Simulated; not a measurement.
# O12Co2Re2Sr4, PBE +U: a self-consistent calculation at fixed positions

Program: an electronic-structure code (development build), plane waves with its own PAW datasets. The cell matches entry 4031263 of the Crystallography Open Database, at 1.014 times its volume per atom.

## Input

Lengths are in Å, energies in eV and positions fractional. Keys for the starting density, mixing and convergence are left out.

```yaml
crystal:
  lattice:
    - [0.0, 0.0, 7.98736408]
    - [-5.58812127, 5.58812127, 0.0]
    - [2.79406064, 2.79406064, -3.99368204]
  atoms:
    - { symbol: O, position: [0.25895, 0.96925, 0.5179], spin: 0.0 }
    - { symbol: O, position: [0.75895, 0.46925, 0.5179], spin: 0.0 }
    - { symbol: O, position: [0.03075, 0.25895, 0.0615], spin: 0.0 }
    - { symbol: O, position: [0.53075, 0.75895, 0.0615], spin: 0.0 }
    - { symbol: O, position: [0.24105, 0.53075, 0.4821], spin: 0.0 }
    - { symbol: O, position: [0.74105, 0.03075, 0.4821], spin: 0.0 }
    - { symbol: O, position: [0.46925, 0.24105, 0.9385], spin: 0.0 }
    - { symbol: O, position: [0.96925, 0.74105, 0.9385], spin: 0.0 }
    - { symbol: Co, position: [0.0, 0.0, 0.0], spin: 3.0 }
    - { symbol: Co, position: [0.5, 0.5, 0.0], spin: 3.0 }
    - { symbol: Re, position: [0.0, 0.5, 0.0], spin: 2.0 }
    - { symbol: Re, position: [0.5, 0.0, 0.0], spin: 2.0 }
    - { symbol: Sr, position: [0.0, 0.75, 0.5], spin: 0.0 }
    - { symbol: Sr, position: [0.5, 0.25, 0.5], spin: 0.0 }
    - { symbol: Sr, position: [0.0, 0.25, 0.5], spin: 0.0 }
    - { symbol: Sr, position: [0.5, 0.75, 0.5], spin: 0.0 }
    - { symbol: O, position: [0.2575, 0.0, 0.0], spin: 0.0 }
    - { symbol: O, position: [0.7575, 0.5, 0.0], spin: 0.0 }
    - { symbol: O, position: [0.2425, 0.5, 0.0], spin: 0.0 }
    - { symbol: O, position: [0.7425, 0.0, 0.0], spin: 0.0 }
kpoints:
  mp_grid: { grid: [3, 3, 5], shift: [0.5, 0.5, 0.5] }
magnetization:
  spin_polarized: true
scf:
  occupations: { method: gaussian, width: 0.283 }
hamiltonian:
  pseudopotentials: { kind: paw }
  xc: pbe
  hubbard:
    projectors: atomic
    sites:
      - { species: Co, l: d, u_eff: 2.27 }
      - { species: Re, l: d, u_eff: 1.21 }
basis:
  ecutwfc: 420
```

## Result

- Free energy: -52981.6882 eV per cell, -2649.0844 eV per atom (its zero depends on the PAW datasets)
- Energy extrapolated to zero smearing: -52981.5658 eV per cell
- Valence electrons: 176
- k-points at the start of the run: 23
- Spin: collinear
- Total spin moment of the cell: about 4.0 μB

Electrons near each atom are the smooth valence density's integral over a sphere (radii in Å: O 0.95, Co 1.39, Re 1.40, Sr 1.40). The spheres may overlap, only waves up to 11 Å⁻¹ are summed, and the values aren't ionic charges. The spin moments are the program's own, from other spheres that don't overlap.

| Atom | Electrons | Spin moment, μB |
|---|---|---|
| O 1 | 5.74 | 0.02 |
| O 2 | 5.74 | 0.02 |
| O 3 | 5.74 | 0.02 |
| O 4 | 5.74 | 0.02 |
| O 5 | 5.74 | 0.02 |
| O 6 | 5.74 | 0.02 |
| O 7 | 5.74 | 0.02 |
| O 8 | 5.74 | 0.02 |
| Co 9 | 16.65 | 2.45 |
| Co 10 | 16.65 | 2.45 |
| Re 11 | 14.68 | -0.35 |
| Re 12 | 14.68 | -0.35 |
| Sr 13 | 8.04 | -0.01 |
| Sr 14 | 8.04 | -0.01 |
| Sr 15 | 8.04 | -0.01 |
| Sr 16 | 8.04 | -0.01 |
| O 17 | 5.73 | 0.02 |
| O 18 | 5.73 | 0.02 |
| O 19 | 5.73 | 0.02 |
| O 20 | 5.73 | 0.02 |

Long-wave Fourier components of the smooth valence density, as its integral over the cell times exp(-iG·r), in electrons:

| h k l | d, Å | Re | Im |
|---|---|---|---|
| 1 1 0 | 4.579 | 3.67 | 0.00 |
| 1 1 -1 | 4.579 | 3.67 | 0.00 |
| 1 -1 0 | 4.579 | 3.67 | 0.00 |
| 1 -1 -1 | 4.579 | 3.70 | 0.00 |
| 2 0 -1 | 3.994 | 44.5 | 0.00 |
| 0 0 1 | 3.951 | 42.8 | 0.00 |
| 0 2 0 | 3.951 | 42.8 | 0.00 |
| 2 0 0 | 2.809 | 37.7 | 0.00 |
| 2 0 -2 | 2.809 | 37.7 | 0.00 |
| 2 2 -1 | 2.809 | 37.7 | 0.00 |
| 2 -2 -1 | 2.809 | 37.7 | 0.00 |
| 0 2 1 | 2.794 | 41.4 | 0.00 |
| 0 2 -1 | 2.794 | 41.4 | 0.00 |
| 3 1 -1 | 2.404 | 10.2 | 0.00 |

This state isn't known to be the ground state.
